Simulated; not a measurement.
# Mo2Zn2O8, a composed functional: a self-consistent calculation at fixed positions

Program: an electronic-structure code (development build), plane waves with its own PAW datasets. The cell is strained, with displaced atoms. It was generated, and needn't be a real material.

## Input

Lengths are in Å, energies in eV and positions fractional. Keys for the starting density, mixing and convergence are left out.

```yaml
crystal:
  lattice:
    - [4.704803, -0.001657, -0.007178]
    - [-0.002024, 5.658222, -0.038412]
    - [-0.034099, -0.032766, 4.880675]
  atoms:
    - { symbol: Mo, position: [0.005031, 0.825597, 0.242748] }
    - { symbol: Mo, position: [0.999824, 0.188721, 0.739822] }
    - { symbol: Zn, position: [0.500563, 0.68998, 0.738635] }
    - { symbol: Zn, position: [0.46919, 0.311016, 0.240913] }
    - { symbol: O, position: [0.242272, 0.625383, 0.418306] }
    - { symbol: O, position: [0.745006, 0.622652, 0.112709] }
    - { symbol: O, position: [0.764937, 0.378914, 0.57247] }
    - { symbol: O, position: [0.268366, 0.36518, 0.895277] }
    - { symbol: O, position: [0.801408, 0.912169, 0.572766] }
    - { symbol: O, position: [0.218167, 0.869952, 0.932051] }
    - { symbol: O, position: [0.209611, 0.101492, 0.441259] }
    - { symbol: O, position: [0.808534, 0.108813, 0.058951] }
kpoints:
  mp_grid: { grid: [4, 3, 4], shift: [0.5, 0.0, 0.0] }
magnetization:
  spin_polarized: false
scf:
  occupations: { method: fermi_dirac }
  lower_state_search: "off"
hamiltonian:
  pseudopotentials: { kind: paw }
  xc: { exchange: r2scan, correlation: pbe }
basis:
  ecutwfc: 500
```

## Result

- Free energy: -21135.7487 eV per cell, -1761.3124 eV per atom (its zero depends on the PAW datasets)
- Energy extrapolated to zero smearing: -21135.7487 eV per cell
- Valence electrons: 100
- k-points at the start of the run: 24
- Spin: not polarised

Electrons near each atom are the smooth valence density's integral over a sphere (radii in Å: Mo 1.40, Zn 1.40, O 0.95). The spheres may overlap, only waves up to 11 Å⁻¹ are summed, and the values aren't ionic charges.

| Atom | Electrons |
|---|---|
| Mo 1 | 13.95 |
| Mo 2 | 14.32 |
| Zn 3 | 11.50 |
| Zn 4 | 11.46 |
| O 5 | 5.79 |
| O 6 | 5.77 |
| O 7 | 5.80 |
| O 8 | 5.84 |
| O 9 | 5.85 |
| O 10 | 5.84 |
| O 11 | 5.90 |
| O 12 | 5.84 |

Long-wave Fourier components of the smooth valence density, as the integral over the cell of the density times exp(-iG·r), in electrons:

| h k l | d, Å | Re | Im |
|---|---|---|---|
| 0 1 0 | 5.658 | 3.30 | -0.40 |
| 0 0 1 | 4.880 | -1.46 | 0.22 |
| 1 0 0 | 4.705 | 6.93 | -2.56 |
| 0 1 -1 | 3.720 | -1.89 | 0.03 |
| 0 1 1 | 3.671 | 2.08 | 0.52 |
| 1 -1 0 | 3.619 | 18.8 | 1.26 |
| 1 1 0 | 3.616 | 17.8 | -0.08 |
| 1 0 -1 | 3.402 | -0.65 | 0.09 |
| 1 0 1 | 3.373 | -1.75 | -0.54 |
| 1 1 -1 | 2.927 | -26.5 | 1.16 |
| 1 -1 1 | 2.910 | -26.5 | -3.13 |
| 1 -1 -1 | 2.904 | 28.9 | 0.53 |
| 1 1 1 | 2.885 | 25.5 | 2.86 |
| 0 2 0 | 2.829 | -17.4 | 0.65 |

This state isn't known to be the ground state.
